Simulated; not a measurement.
# Th4Zn2, PBE: a self-consistent calculation at fixed positions

Program: an electronic-structure code (development build), plane waves with its own PAW datasets. The cell is a crystal's, with a point defect. It was generated, and needn't be a real material.

## Input

Lengths are in Å, energies in eV and positions fractional. Keys for the starting density, mixing and convergence are left out.

```yaml
crystal:
  lattice:
    - [-0.020597, 0.000391, 5.668754]
    - [3.755322, -3.714661, 2.820255]
    - [3.920999, 3.859741, -2.847973]
  atoms:
    - { symbol: Th, position: [0.246812, 0.003225, 0.999583] }
    - { symbol: Zn, position: [0.750117, 0.984105, 0.002948] }
    - { symbol: Zn, position: [0.664083, 0.510086, 0.822607] }
    - { symbol: Th, position: [0.162893, 0.17955, 0.497074] }
    - { symbol: Th, position: [0.34564, 0.502112, 0.189242] }
    - { symbol: Th, position: [0.847694, 0.815438, 0.504745] }
kpoints:
  mp_grid: { grid: [4, 4, 4], shift: [0.0, 0.0, 0.0] }
magnetization:
  spin_polarized: false
scf:
  occupations: { method: fermi_dirac }
  lower_state_search: "off"
hamiltonian:
  pseudopotentials: { kind: paw }
  xc: pbe
basis:
  ecutwfc: 420
```

## Result

- Free energy: -59571.4926 eV per cell, -9928.5821 eV per atom (its zero depends on the PAW datasets)
- Energy extrapolated to zero smearing: -59571.3675 eV per cell
- Valence electrons: 72
- k-points at the start of the run: 36
- Spin: not polarised

Electrons near each atom are the smooth valence density's integral over a sphere (radii in Å: Th 1.40, Zn 1.40). The spheres may overlap, only waves up to 11 Å⁻¹ are summed, and the values aren't ionic charges.

| Atom | Electrons |
|---|---|
| Th 1 | 8.89 |
| Zn 2 | 11.47 |
| Zn 3 | 11.05 |
| Th 4 | 8.66 |
| Th 5 | 8.60 |
| Th 6 | 8.66 |

Long-wave Fourier components of the smooth valence density, as the integral over the cell of the density times exp(-iG·r), in electrons:

| h k l | d, Å | Re | Im |
|---|---|---|---|
| 0 0 1 | 5.494 | 10.2 | 1.74 |
| 0 1 0 | 5.289 | 6.80 | 1.77 |
| 1 0 -1 | 4.575 | 1.92 | 5.73 |
| 1 1 0 | 4.543 | 0.15 | -0.17 |
| 1 0 0 | 4.538 | -1.33 | 5.56 |
| 1 1 -1 | 4.537 | -3.23 | 0.60 |
| 0 1 1 | 3.836 | 3.44 | -2.30 |
| 0 1 -1 | 3.785 | 4.83 | 4.47 |
| 1 0 -2 | 2.971 | 15.4 | 4.41 |
| 1 1 1 | 2.954 | 14.9 | 4.08 |
| 1 1 -2 | 2.949 | -17.1 | 5.61 |
| 1 0 1 | 2.941 | -15.7 | 4.99 |
| 1 -1 -1 | 2.905 | -12.1 | 0.63 |
| 1 2 0 | 2.889 | -13.8 | 9.56 |

This state isn't known to be the ground state.
